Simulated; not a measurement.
# Li2Cr2O4, PBE +U: a self-consistent calculation at fixed positions

Program: an electronic-structure code (development build), plane waves with its own PAW datasets. The cell is a known structure type with other elements put in, at an estimated volume. It was generated, and needn't be a real material.

## Input

Lengths are in Å, energies in eV and positions fractional. Keys for the starting density, mixing and convergence are left out.

```yaml
crystal:
  lattice:
    - [0.0, 4.973268, 0.0]
    - [-1.43566, 0.828878, 4.776671]
    - [1.43566, 0.828878, 4.776671]
  atoms:
    - { symbol: Li, position: [0.25, 0.25, 0.25], spin: 0.0 }
    - { symbol: Li, position: [0.75, 0.75, 0.75], spin: 0.0 }
    - { symbol: Cr, position: [0.0, 0.0, 0.0], spin: 3.0 }
    - { symbol: Cr, position: [0.5, 0.5, 0.5], spin: -3.0 }
    - { symbol: O, position: [0.3704, 0.8888, 0.8888], spin: 0.0 }
    - { symbol: O, position: [0.8704, 0.3888, 0.3888], spin: 0.0 }
    - { symbol: O, position: [0.1296, 0.6112, 0.6112], spin: 0.0 }
    - { symbol: O, position: [0.6296, 0.1112, 0.1112], spin: 0.0 }
kpoints:
  mp_grid: { grid: [4, 7, 7], shift: [0.5, 0.0, 0.0] }
magnetization:
  spin_polarized: true
scf:
  occupations: { method: fermi_dirac }
hamiltonian:
  pseudopotentials: { kind: paw }
  xc: pbe
  hubbard:
    projectors: all-electron-ortho-atomic
    sites: [{ species: Cr, l: d, u_eff: 4.56 }]
basis:
  ecutwfc: 420
```

## Result

- Free energy: -9435.8941 eV per cell, -1179.4868 eV per atom (its zero depends on the PAW datasets)
- Energy extrapolated to zero smearing: -9435.8941 eV per cell
- Valence electrons: 58
- k-points at the start of the run: 56
- Spin: collinear
- Total spin moment of the cell: about 0.0 μB

Electrons near each atom are the smooth valence density's integral over a sphere (radii in Å: Li 1.40, Cr 1.40, O 0.95). The spheres may overlap, only waves up to 11 Å⁻¹ are summed, and the values aren't ionic charges. The spin moments are the program's own, from other spheres that don't overlap.

| Atom | Electrons | Spin moment, μB |
|---|---|---|
| Li 1 | 3.36 | 0.00 |
| Li 2 | 3.36 | 0.00 |
| Cr 3 | 14.37 | 2.41 |
| Cr 4 | 14.37 | -2.41 |
| O 5 | 5.82 | 0.00 |
| O 6 | 5.82 | 0.00 |
| O 7 | 5.82 | 0.00 |
| O 8 | 5.82 | 0.00 |

Long-wave Fourier components of the smooth valence density, as its integral over the cell times exp(-iG·r), in electrons:

| h k l | d, Å | Re | Im |
|---|---|---|---|
| 0 1 1 | 4.777 | 22.1 | 0.00 |
| 1 0 1 | 2.450 | 11.8 | 0.00 |
| 1 1 0 | 2.450 | 11.8 | 0.00 |
| 2 0 0 | 2.450 | 11.8 | 0.00 |
| 0 2 2 | 2.388 | 4.88 | 0.00 |
| 1 0 -1 | 2.349 | 4.03 | 0.00 |
| 1 -1 0 | 2.349 | 4.03 | 0.00 |
| 2 1 1 | 2.349 | 4.04 | 0.00 |
| 1 1 2 | 2.043 | 28.8 | 0.00 |
| 1 2 1 | 2.043 | 28.8 | 0.00 |
| 2 -1 -1 | 2.043 | 28.8 | 0.00 |
| 1 -2 -1 | 1.878 | 6.31 | 0.00 |
| 1 -1 -2 | 1.878 | 6.31 | 0.00 |
| 2 2 2 | 1.878 | 6.33 | 0.00 |

This state isn't known to be the ground state.
